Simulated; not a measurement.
# Pr2Ni4Si4, a composed functional: a self-consistent calculation at fixed positions

Program: an electronic-structure code (development build), plane waves with its own PAW datasets. The cell is strained, with displaced atoms. It was generated, and needn't be a real material.

## Input

Lengths are in Å, energies in eV and positions fractional. Keys for the starting density, mixing and convergence are left out.

```yaml
crystal:
  lattice:
    - [-1.952123, 5.931646, 4.886064]
    - [4.061209, 0.000381, 0.065494]
    - [1.952884, 1.991641, -4.903934]
  atoms:
    - { symbol: Pr, position: [0.996217, 0.99725, 0.999421] }
    - { symbol: Pr, position: [0.496499, 0.001158, 0.501979] }
    - { symbol: Ni, position: [0.378784, 0.250116, 0.874213] }
    - { symbol: Ni, position: [0.882335, 0.237559, 0.386967] }
    - { symbol: Ni, position: [0.122721, 0.764891, 0.616422] }
    - { symbol: Ni, position: [0.621813, 0.750006, 0.124482] }
    - { symbol: Si, position: [0.17792, 0.358916, 0.450185] }
    - { symbol: Si, position: [0.681115, 0.372483, 0.936989] }
    - { symbol: Si, position: [0.319141, 0.62351, 0.060103] }
    - { symbol: Si, position: [0.812186, 0.619461, 0.550791] }
kpoints:
  mp_grid: { grid: [3, 5, 4], shift: [0.5, 0.0, 0.0] }
magnetization:
  spin_polarized: false
scf:
  occupations: { method: cold, width: 0.0484 }
  lower_state_search: "off"
hamiltonian:
  pseudopotentials: { kind: paw }
  xc: { exchange: b88, correlation: none }
basis:
  ecutwfc: 420
```

## Result

- Free energy: -39486.6261 eV per cell, -3948.6626 eV per atom (its zero depends on the PAW datasets)
- Energy extrapolated to zero smearing: -39486.6250 eV per cell
- Valence electrons: 114
- k-points at the start of the run: 31
- Spin: not polarised

Electrons near each atom are the smooth valence density's integral over a sphere (radii in Å: Pr 1.40, Ni 1.38, Si 1.40). The spheres may overlap, only waves up to 11 Å⁻¹ are summed, and the values aren't ionic charges.

| Atom | Electrons |
|---|---|
| Pr 1 | 10.45 |
| Pr 2 | 10.46 |
| Ni 3 | 17.95 |
| Ni 4 | 17.96 |
| Ni 5 | 17.94 |
| Ni 6 | 17.95 |
| Si 7 | 3.78 |
| Si 8 | 3.67 |
| Si 9 | 3.66 |
| Si 10 | 3.70 |

Long-wave Fourier components of the smooth valence density, as its integral over the cell times exp(-iG·r), in electrons:

| h k l | d, Å | Re | Im |
|---|---|---|---|
| 1 0 0 | 7.341 | 0.12 | -0.24 |
| 0 0 1 | 5.070 | -1.58 | 0.57 |
| 1 0 -1 | 4.930 | -46.8 | 0.85 |
| 0 1 0 | 3.797 | 12.2 | -0.16 |
| 1 -1 -1 | 3.712 | 7.51 | 0.47 |
| 1 0 1 | 3.682 | 5.95 | 0.26 |
| 2 0 0 | 3.670 | 12.8 | 0.46 |
| 1 -1 0 | 3.573 | 2.24 | -0.07 |
| 0 1 1 | 3.538 | -0.30 | 0.82 |
| 2 0 -1 | 3.525 | 0.92 | 0.41 |
| 1 1 0 | 3.203 | 1.52 | -0.53 |
| 2 -1 -1 | 3.126 | -0.79 | -0.38 |
| 1 1 1 | 2.836 | -39.3 | 1.35 |
| 2 -1 0 | 2.835 | -39.0 | 1.10 |

This state isn't known to be the ground state.
